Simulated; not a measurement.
# Ba4H4Cl4, r2SCAN: a self-consistent calculation at fixed positions

Program: an electronic-structure code (development build), plane waves with its own PAW datasets. The cell is strained, with displaced atoms. It was generated, and needn't be a real material.

## Input

Lengths are in Å, energies in eV and positions fractional. Keys for the starting density, mixing and convergence are left out.

```yaml
crystal:
  lattice:
    - [4.336203, -0.059499, -6.934451]
    - [-0.077382, 4.524843, -0.010945]
    - [4.542299, -0.095265, 7.060593]
  atoms:
    - { symbol: Ba, position: [0.396959, 0.529563, 0.604263] }
    - { symbol: Ba, position: [0.917874, 0.521397, 0.105265] }
    - { symbol: Ba, position: [0.371963, 0.981213, 0.13854] }
    - { symbol: Ba, position: [0.912136, 0.987143, 0.707839] }
    - { symbol: H, position: [0.033226, 0.98848, 0.049909] }
    - { symbol: H, position: [0.454513, 0.036911, 0.475696] }
    - { symbol: H, position: [0.211071, 0.521186, 0.243313] }
    - { symbol: H, position: [0.733664, 0.505226, 0.730231] }
    - { symbol: Cl, position: [0.177375, 0.535794, 0.843784] }
    - { symbol: Cl, position: [0.674297, 0.498321, 0.31979] }
    - { symbol: Cl, position: [0.032961, 0.040869, 0.380994] }
    - { symbol: Cl, position: [0.587474, 0.069404, 0.91177] }
kpoints:
  mp_grid: { grid: [3, 4, 3], shift: [0.0, 0.5, 0.0] }
magnetization:
  spin_polarized: false
scf:
  occupations: { method: fermi_dirac }
  lower_state_search: "off"
hamiltonian:
  pseudopotentials: { kind: paw }
  xc: r2scan
basis:
  ecutwfc: 500
```

## Result

- Free energy: -28276.2675 eV per cell, -2356.3556 eV per atom (its zero depends on the PAW datasets)
- Energy extrapolated to zero smearing: -28276.2675 eV per cell
- Valence electrons: 72
- k-points at the start of the run: 18
- Spin: not polarised

Electrons near each atom are the smooth valence density's integral over a sphere (radii in Å: Ba 1.40, H 0.66, Cl 1.28). The spheres may overlap, only waves up to 11 Å⁻¹ are summed, and the values aren't ionic charges.

| Atom | Electrons |
|---|---|
| Ba 1 | 7.32 |
| Ba 2 | 7.40 |
| Ba 3 | 7.34 |
| Ba 4 | 7.33 |
| H 5 | 0.68 |
| H 6 | 0.64 |
| H 7 | 0.68 |
| H 8 | 0.65 |
| Cl 9 | 6.30 |
| Cl 10 | 6.23 |
| Cl 11 | 6.24 |
| Cl 12 | 6.25 |

Long-wave Fourier components of the smooth valence density, as its integral over the cell times exp(-iG·r), in electrons:

| h k l | d, Å | Re | Im |
|---|---|---|---|
| 0 0 1 | 7.592 | 4.46 | -0.57 |
| 1 0 0 | 7.397 | 2.64 | -0.88 |
| 1 0 -1 | 6.995 | -1.02 | 0.36 |
| 0 1 0 | 4.523 | -0.48 | 0.58 |
| 1 0 1 | 4.436 | 2.04 | -0.35 |
| 1 0 -2 | 4.178 | -0.97 | -3.95 |
| 2 0 -1 | 4.080 | -0.90 | -1.36 |
| 0 1 -1 | 3.941 | 2.40 | -0.06 |
| 1 -1 0 | 3.905 | -1.05 | -0.94 |
| 0 1 1 | 3.832 | 0.93 | 0.39 |
| 1 1 0 | 3.814 | 3.50 | 1.31 |
| 1 1 -1 | 3.805 | 2.41 | -1.72 |
| 0 0 2 | 3.796 | -5.06 | -0.60 |
| 1 -1 -1 | 3.791 | -3.73 | -5.22 |

This state isn't known to be the ground state.
